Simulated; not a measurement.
# Tl2Ca4Cl2N6, a composed functional: a self-consistent calculation at fixed positions

Program: an electronic-structure code (development build), plane waves with its own PAW datasets. The cell is a known structure type with other elements put in, then strained and with its atoms displaced. It was generated, and needn't be a real material.

## Input

Lengths are in Å, energies in eV and positions fractional. Keys for the starting density, mixing and convergence are left out.

```yaml
crystal:
  lattice:
    - [3.744379, 0.067258, -0.021965]
    - [-1.813942, 3.20542, -0.013415]
    - [-0.105373, -0.135151, 18.018214]
  atoms:
    - { symbol: Tl, position: [0.652369, 0.299188, 0.753945] }
    - { symbol: Tl, position: [0.339281, 0.664585, 0.250783] }
    - { symbol: Ca, position: [0.346288, 0.70092, 0.611161] }
    - { symbol: Ca, position: [0.71433, 0.351665, 0.114677] }
    - { symbol: Ca, position: [0.32457, 0.649679, 0.886092] }
    - { symbol: Ca, position: [0.648558, 0.293659, 0.380185] }
    - { symbol: Cl, position: [0.938745, 0.982534, 0.496975] }
    - { symbol: Cl, position: [0.977528, 0.003751, 0.001057] }
    - { symbol: "N", position: [0.643488, 0.313755, 0.633706] }
    - { symbol: "N", position: [0.359197, 0.659637, 0.134298] }
    - { symbol: "N", position: [0.655146, 0.306293, 0.863828] }
    - { symbol: "N", position: [0.328924, 0.663585, 0.367254] }
    - { symbol: "N", position: [0.354015, 0.676463, 0.745936] }
    - { symbol: "N", position: [0.630101, 0.34126, 0.246313] }
kpoints:
  mp_grid: { grid: [6, 6, 1], shift: [0.0, 0.0, 0.5] }
magnetization:
  spin_polarized: false
scf:
  occupations: { method: fermi_dirac }
  lower_state_search: "off"
hamiltonian:
  pseudopotentials: { kind: paw }
  xc:
    exchange: { pbe: { weight: 1.0, kappa: 0.732, mu: 0.2522 } }
    correlation: pbesol
basis:
  ecutwfc: 420
```

## Result

- Free energy: -34824.6600 eV per cell, -2487.4757 eV per atom (its zero depends on the PAW datasets)
- Energy extrapolated to zero smearing: -34824.4373 eV per cell
- Valence electrons: 110
- k-points at the start of the run: 20
- Spin: not polarised

Electrons near each atom are the smooth valence density's integral over a sphere (radii in Å: Tl 1.40, Ca 1.40, Cl 1.28, N 1.02). The spheres may overlap, only waves up to 11 Å⁻¹ are summed, and the values aren't ionic charges.

| Atom | Electrons |
|---|---|
| Tl 1 | 11.87 |
| Tl 2 | 11.87 |
| Ca 3 | 8.94 |
| Ca 4 | 8.93 |
| Ca 5 | 8.87 |
| Ca 6 | 8.99 |
| Cl 7 | 6.24 |
| Cl 8 | 6.25 |
| N 9 | 4.75 |
| N 10 | 4.78 |
| N 11 | 4.88 |
| N 12 | 4.80 |
| N 13 | 4.82 |
| N 14 | 4.87 |

Long-wave Fourier components of the smooth valence density, as its integral over the cell times exp(-iG·r), in electrons:

| h k l | d, Å | Re | Im |
|---|---|---|---|
| 0 0 1 | 18.016 | 0.25 | -0.56 |
| 0 0 2 | 9.008 | -17.9 | 0.50 |
| 0 0 3 | 6.005 | -0.54 | 0.20 |
| 0 0 4 | 4.504 | -8.02 | -1.54 |
| 0 0 5 | 3.603 | 0.85 | 0.90 |
| 1 0 0 | 3.292 | -25.3 | 1.88 |
| 1 0 -1 | 3.248 | 3.82 | 1.40 |
| 0 1 0 | 3.237 | -19.2 | -0.80 |
| 1 0 1 | 3.228 | 0.49 | -0.59 |
| 0 1 -1 | 3.194 | -5.29 | -3.67 |
| 1 -1 0 | 3.191 | -23.6 | 3.30 |
| 0 1 1 | 3.178 | -0.09 | 1.49 |
| 1 -1 -1 | 3.143 | -1.37 | 1.62 |
| 1 -1 1 | 3.141 | 2.89 | -1.54 |

This state isn't known to be the ground state.
